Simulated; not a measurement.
# In2Te4Ag2, PBE0: a self-consistent calculation at fixed positions

Program: an electronic-structure code (development build), plane waves with its own PAW datasets. The cell matches entry 1509412 of the Crystallography Open Database, at 1.023 times its volume per atom.

## Input

Lengths are in Å, energies in eV and positions fractional. Keys for the starting density, mixing and convergence are left out.

```yaml
crystal:
  lattice:
    - [0.0, 6.516059, 0.0]
    - [6.516059, 0.0, 0.0]
    - [3.25803, 3.25803, -6.364271]
  atoms:
    - { symbol: In, position: [0.5, 0.5, 0.0] }
    - { symbol: In, position: [0.25, 0.75, 0.5] }
    - { symbol: Te, position: [0.375, 0.3868, 0.75] }
    - { symbol: Te, position: [0.6132, 0.125, 0.25] }
    - { symbol: Te, position: [0.875, 0.8632, 0.75] }
    - { symbol: Te, position: [0.1368, 0.625, 0.25] }
    - { symbol: Ag, position: [0.0, 0.0, 0.0] }
    - { symbol: Ag, position: [0.75, 0.25, 0.5] }
kpoints:
  mp_grid: { grid: [2, 2, 2], shift: [0, 0, 0] }
magnetization:
  spin_polarized: false
scf:
  occupations: { method: cold, width: 0.0372 }
hamiltonian:
  pseudopotentials: { kind: paw }
  xc: pbe0
basis:
  ecutwfc: 420
```

## Result

The hybrid ran on the mesh above. Its free energy and density were then corrected to a 3×3×3 mesh, by adding the change that a PBE run showed between the two meshes.

- Free energy: -54325.6455 eV per cell, -6790.7057 eV per atom (its zero depends on the PAW datasets)
- Valence electrons: 128
- k-points at the start of the run: 4
- Spin: not polarised

Electrons near each atom are the smooth valence density's integral over a sphere (radii in Å: In 1.40, Te 1.40, Ag 1.40). The spheres may overlap, only waves up to 11 Å⁻¹ are summed, and the values aren't ionic charges.

| Atom | Electrons |
|---|---|
| In 1 | 11.48 |
| In 2 | 11.48 |
| Te 3 | 14.18 |
| Te 4 | 14.18 |
| Te 5 | 14.18 |
| Te 6 | 14.18 |
| Ag 7 | 18.01 |
| Ag 8 | 18.01 |

Long-wave Fourier components of the smooth valence density, as its integral over the cell times exp(-iG·r), in electrons:

| h k l | d, Å | Re | Im |
|---|---|---|---|
| 0 1 0 | 5.800 | 4.59 | -4.59 |
| 0 1 1 | 5.800 | 4.59 | 4.59 |
| 1 0 0 | 5.800 | 4.59 | 4.59 |
| 1 0 1 | 5.800 | 4.59 | -4.59 |
| 1 1 0 | 3.732 | 46.6 | 44.2 |
| 1 1 2 | 3.732 | 46.6 | -44.2 |
| 1 -1 1 | 3.732 | 46.6 | 44.2 |
| 1 -1 -1 | 3.732 | 46.6 | -44.2 |
| 0 1 -1 | 3.555 | 6.73 | 6.73 |
| 0 1 2 | 3.555 | 6.73 | -6.73 |
| 1 0 2 | 3.555 | 6.73 | 6.73 |
| 1 0 -1 | 3.555 | 6.73 | -6.73 |
| 0 2 1 | 3.258 | 2.88 | 0.00 |
| 2 0 1 | 3.258 | 2.88 | 0.00 |

This state isn't known to be the ground state.
